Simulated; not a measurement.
# Ba5Cd2Sb4O2, a composed functional: a self-consistent calculation at fixed positions

Program: an electronic-structure code (development build), plane waves with its own PAW datasets. The cell is strained, with displaced atoms. It was generated, and needn't be a real material.

## Input

Lengths are in Å, energies in eV and positions fractional. Keys for the starting density, mixing and convergence are left out.

```yaml
crystal:
  lattice:
    - [0.008605, 4.982351, -0.00116]
    - [8.69353, -2.476117, -0.052866]
    - [-0.287935, 2.492695, -9.117022]
  atoms:
    - { symbol: Ba, position: [0.021081, 0.343583, 0.301856] }
    - { symbol: Ba, position: [0.973777, 0.647151, 0.698203] }
    - { symbol: Ba, position: [0.313133, 0.954158, 0.351051] }
    - { symbol: Ba, position: [0.69801, 0.054773, 0.651217] }
    - { symbol: Ba, position: [0.991795, 0.000945, 0.001769] }
    - { symbol: Cd, position: [0.248981, 0.402639, 0.877258] }
    - { symbol: Cd, position: [0.73293, 0.596857, 0.125287] }
    - { symbol: Sb, position: [0.352829, 0.718825, 0.991106] }
    - { symbol: Sb, position: [0.621711, 0.277533, 0.010896] }
    - { symbol: Sb, position: [0.404412, 0.359468, 0.567061] }
    - { symbol: Sb, position: [0.599343, 0.641542, 0.428922] }
    - { symbol: O, position: [0.12344, 0.938741, 0.678248] }
    - { symbol: O, position: [0.866193, 0.052628, 0.316778] }
kpoints:
  mp_grid: { grid: [4, 2, 2], shift: [0.5, 0.0, 0.0] }
magnetization:
  spin_polarized: false
scf:
  occupations: { method: fermi_dirac }
  lower_state_search: "off"
hamiltonian:
  pseudopotentials: { kind: paw }
  xc: { exchange: rpbe, correlation: pbe }
basis:
  ecutwfc: 420
```

## Result

- Free energy: -73444.5268 eV per cell, -5649.5790 eV per atom (its zero depends on the PAW datasets)
- Energy extrapolated to zero smearing: -73444.5210 eV per cell
- Valence electrons: 162
- k-points at the start of the run: 8
- Spin: not polarised

Electrons near each atom are the smooth valence density's integral over a sphere (radii in Å: Ba 1.40, Cd 1.40, Sb 1.40, O 0.95). The spheres may overlap, only waves up to 11 Å⁻¹ are summed, and the values aren't ionic charges.

| Atom | Electrons |
|---|---|
| Ba 1 | 7.41 |
| Ba 2 | 7.41 |
| Ba 3 | 7.38 |
| Ba 4 | 7.37 |
| Ba 5 | 7.39 |
| Cd 6 | 18.73 |
| Cd 7 | 18.74 |
| Sb 8 | 13.17 |
| Sb 9 | 13.18 |
| Sb 10 | 13.20 |
| Sb 11 | 13.20 |
| O 12 | 5.56 |
| O 13 | 5.57 |

Long-wave Fourier components of the smooth valence density, as its integral over the cell times exp(-iG·r), in electrons:

| h k l | d, Å | Re | Im |
|---|---|---|---|
| 0 0 1 | 9.118 | 17.5 | -0.82 |
| 0 1 0 | 8.695 | -27.9 | -0.53 |
| 0 1 -1 | 6.376 | -23.4 | 0.20 |
| 0 1 1 | 6.213 | -3.47 | -0.34 |
| 1 0 0 | 4.644 | -15.2 | -0.25 |
| 1 -1 1 | 4.637 | -15.2 | -0.90 |
| 1 0 1 | 4.629 | 28.6 | 0.67 |
| 1 -1 0 | 4.620 | 25.8 | 0.41 |
| 0 0 2 | 4.559 | 24.5 | -0.21 |
| 0 2 0 | 4.348 | 4.36 | -0.78 |
| 0 1 -2 | 4.081 | -20.0 | -0.36 |
| 0 1 2 | 3.995 | -5.35 | -0.54 |
| 0 2 -1 | 3.964 | 10.9 | -0.42 |
| 0 2 1 | 3.885 | -31.9 | -0.52 |

This state isn't known to be the ground state.
